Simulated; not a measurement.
# Mg2K2Br2, r2SCAN: a self-consistent calculation at fixed positions

Program: an electronic-structure code (development build), plane waves with its own PAW datasets. The cell is a known structure type with other elements put in, at an estimated volume. It was generated, and needn't be a real material.

## Input

Lengths are in Å, energies in eV and positions fractional. Keys for the starting density, mixing and convergence are left out.

```yaml
crystal:
  lattice:
    - [4.897477, 0.0, 0.0]
    - [0.0, 4.897477, 0.0]
    - [0.0, 0.0, 8.347694]
  atoms:
    - { symbol: Mg, position: [0.0, 0.0, 0.0] }
    - { symbol: Mg, position: [0.5, 0.5, 0.0] }
    - { symbol: K, position: [0.5, 0.0, 0.6456] }
    - { symbol: K, position: [0.0, 0.5, 0.3544] }
    - { symbol: Br, position: [0.5, 0.0, 0.2001] }
    - { symbol: Br, position: [0.0, 0.5, 0.7999] }
kpoints:
  mp_grid: { grid: [4, 4, 2], shift: [0.5, 0.5, 0.5] }
magnetization:
  spin_polarized: false
scf:
  occupations: { method: fermi_dirac }
  lower_state_search: "off"
hamiltonian:
  pseudopotentials: { kind: paw }
  xc: r2scan
basis:
  ecutwfc: 500
```

## Result

- Free energy: -12525.5446 eV per cell, -2087.5908 eV per atom (its zero depends on the PAW datasets)
- Energy extrapolated to zero smearing: -12525.5020 eV per cell
- Valence electrons: 52
- k-points at the start of the run: 3
- Spin: not polarised

Electrons near each atom are the smooth valence density's integral over a sphere (radii in Å: Mg 1.40, K 1.40, Br 1.40). The spheres may overlap, only waves up to 11 Å⁻¹ are summed, and the values aren't ionic charges.

| Atom | Electrons |
|---|---|
| Mg 1 | 8.74 |
| Mg 2 | 8.74 |
| K 3 | 7.82 |
| K 4 | 7.82 |
| Br 5 | 6.07 |
| Br 6 | 6.07 |

Long-wave Fourier components of the smooth valence density, as its integral over the cell times exp(-iG·r), in electrons:

| h k l | d, Å | Re | Im |
|---|---|---|---|
| 0 0 1 | 8.348 | 12.8 | 0.00 |
| 0 1 1 | 4.224 | 0.00 | 1.54 |
| 0 1 -1 | 4.224 | 0.00 | -1.54 |
| 1 0 1 | 4.224 | 0.00 | -1.54 |
| 1 0 -1 | 4.224 | 0.00 | 1.54 |
| 0 0 2 | 4.174 | 5.44 | 0.00 |
| 1 1 0 | 3.463 | -3.69 | 0.00 |
| 1 -1 0 | 3.463 | -3.69 | 0.00 |
| 1 1 1 | 3.199 | 19.0 | 0.00 |
| 1 1 -1 | 3.199 | 19.0 | 0.00 |
| 1 -1 1 | 3.199 | 19.0 | 0.00 |
| 1 -1 -1 | 3.199 | 19.0 | 0.00 |
| 0 1 2 | 3.177 | 0.00 | -13.8 |
| 0 1 -2 | 3.177 | 0.00 | 13.8 |

This state isn't known to be the ground state.
